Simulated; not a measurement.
# H2Ca2CCo, PBE: a self-consistent calculation at fixed positions

Program: an electronic-structure code (development build), plane waves with its own PAW datasets. The cell is a crystal's, with a point defect. It was generated, and needn't be a real material.

## Input

Lengths are in Å, energies in eV and positions fractional. Keys for the starting density, mixing and convergence are left out.

```yaml
crystal:
  lattice:
    - [1.829091, 3.270593, 0.003659]
    - [-1.742342, 3.220509, -0.0278]
    - [0.05161, -0.022866, 6.333869]
  atoms:
    - { symbol: H, position: [0.347931, 0.370437, 0.61021] }
    - { symbol: H, position: [0.66038, 0.66772, 0.388386] }
    - { symbol: Ca, position: [0.338041, 0.292516, 0.242724] }
    - { symbol: Ca, position: [0.607713, 0.665603, 0.782502] }
    - { symbol: C, position: [0.009316, 0.9886, 0.02558] }
    - { symbol: Co, position: [0.981636, 0.937428, 0.551439] }
kpoints:
  mp_grid: { grid: [6, 6, 3], shift: [0.0, 0.0, 0.5] }
magnetization:
  spin_polarized: false
scf:
  occupations: { method: fermi_dirac }
  lower_state_search: "off"
hamiltonian:
  pseudopotentials: { kind: paw }
  xc: pbe
basis:
  ecutwfc: 420
```

## Result

- Free energy: -9038.7256 eV per cell, -1506.4543 eV per atom (its zero depends on the PAW datasets)
- Energy extrapolated to zero smearing: -9038.6304 eV per cell
- Valence electrons: 43
- k-points at the start of the run: 56
- Spin: not polarised

Electrons near each atom are the smooth valence density's integral over a sphere (radii in Å: H 0.66, Ca 1.40, C 1.06, Co 1.39). The spheres may overlap, only waves up to 11 Å⁻¹ are summed, and the values aren't ionic charges.

| Atom | Electrons |
|---|---|
| H 1 | 0.65 |
| H 2 | 0.61 |
| Ca 3 | 8.70 |
| Ca 4 | 8.84 |
| C 5 | 3.39 |
| Co 6 | 16.55 |

Long-wave Fourier components of the smooth valence density, as its integral over the cell times exp(-iG·r), in electrons:

| h k l | d, Å | Re | Im |
|---|---|---|---|
| 0 0 1 | 6.333 | -10.6 | 4.25 |
| 1 1 0 | 3.245 | 8.54 | 4.95 |
| 0 0 2 | 3.167 | 1.63 | -6.81 |
| 1 0 0 | 3.165 | 6.87 | 0.04 |
| 0 1 0 | 3.092 | 8.99 | 4.69 |
| 1 1 -1 | 2.897 | -14.6 | -12.9 |
| 1 1 1 | 2.879 | -1.41 | -0.55 |
| 1 0 1 | 2.844 | -17.5 | 1.23 |
| 1 0 -1 | 2.818 | -2.14 | -3.24 |
| 0 1 -1 | 2.799 | 1.92 | -5.61 |
| 0 1 1 | 2.759 | -18.8 | -1.76 |
| 1 1 -2 | 2.275 | 6.11 | 11.2 |
| 1 1 2 | 2.257 | 18.1 | -1.32 |
| 1 0 2 | 2.251 | 13.3 | -5.87 |

This state isn't known to be the ground state.
